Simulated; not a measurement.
# BiB2O6Mg, r2SCAN with spin-orbit coupling: a self-consistent calculation at fixed positions

Program: an electronic-structure code (development build), plane waves with its own PAW datasets. The cell is a known structure type with other elements put in, at an estimated volume. It was generated, and needn't be a real material.

## Input

Lengths are in Å, energies in eV and positions fractional. Keys for the starting density, mixing and convergence are left out.

```yaml
crystal:
  lattice:
    - [2.427495, 4.204543, 0.0]
    - [-2.427495, 4.204543, 0.0]
    - [-2.427495, 1.401511, 5.133138]
  atoms:
    - { symbol: Bi, position: [0.5, 0.0, 0.5] }
    - { symbol: B, position: [0.27, 0.46, 0.81] }
    - { symbol: B, position: [0.73, 0.54, 0.19] }
    - { symbol: O, position: [0.524, 0.243, 0.735] }
    - { symbol: O, position: [0.233, 0.789, 0.735] }
    - { symbol: O, position: [0.978, 0.498, 0.735] }
    - { symbol: O, position: [0.476, 0.757, 0.265] }
    - { symbol: O, position: [0.767, 0.211, 0.265] }
    - { symbol: O, position: [0.022, 0.502, 0.265] }
    - { symbol: Mg, position: [0.0, 0.0, 0.0] }
kpoints:
  mp_grid: { grid: [5, 5, 4], shift: [0.0, 0.0, 0.5] }
magnetization:
  noncollinear: true
  spin_orbit: true
scf:
  occupations: { method: fermi_dirac }
hamiltonian:
  pseudopotentials: { kind: paw_fr }
  xc: r2scan
basis:
  ecutwfc: 500
```

## Result

- Free energy: -18031.3413 eV per cell, -1803.1341 eV per atom (its zero depends on the PAW datasets)
- Energy extrapolated to zero smearing: -18031.2778 eV per cell
- Valence electrons: 67
- k-points at the start of the run: 50
- Spin: spinor wavefunctions, with every site's spin moment under 0.01 μB

Electrons near each atom are the smooth valence density's integral over a sphere (radii in Å: Bi 1.40, B 1.15, O 0.95, Mg 1.40). The spheres may overlap, only waves up to 11 Å⁻¹ are summed, and the values aren't ionic charges.

| Atom | Electrons |
|---|---|
| Bi 1 | 12.85 |
| B 2 | 5.25 |
| B 3 | 5.25 |
| O 4 | 5.90 |
| O 5 | 5.90 |
| O 6 | 5.90 |
| O 7 | 5.90 |
| O 8 | 5.90 |
| O 9 | 5.90 |
| Mg 10 | 9.11 |

Long-wave Fourier components of the smooth valence density, as its integral over the cell times exp(-iG·r), in electrons:

| h k l | d, Å | Re | Im |
|---|---|---|---|
| 0 0 1 | 5.133 | -4.65 | 0.00 |
| 1 1 0 | 4.056 | -1.32 | 0.00 |
| 0 1 1 | 4.056 | -1.32 | 0.00 |
| 1 0 0 | 4.056 | -1.32 | 0.00 |
| 0 1 0 | 3.690 | 6.91 | 0.00 |
| 1 1 1 | 3.690 | 6.91 | 0.00 |
| 1 0 -1 | 3.690 | 6.91 | 0.00 |
| 1 0 1 | 2.839 | 22.2 | 0.00 |
| 1 1 -1 | 2.839 | 22.2 | 0.00 |
| 0 1 2 | 2.839 | 22.2 | 0.00 |
| 0 0 2 | 2.567 | -12.1 | 0.00 |
| 0 1 -1 | 2.485 | -0.47 | 0.00 |
| 1 1 2 | 2.485 | -0.47 | 0.00 |
| 1 0 -2 | 2.485 | -0.47 | 0.00 |

A later search on this cell and these settings reached a state 1.4 meV per atom lower, so the state above isn't the ground state.
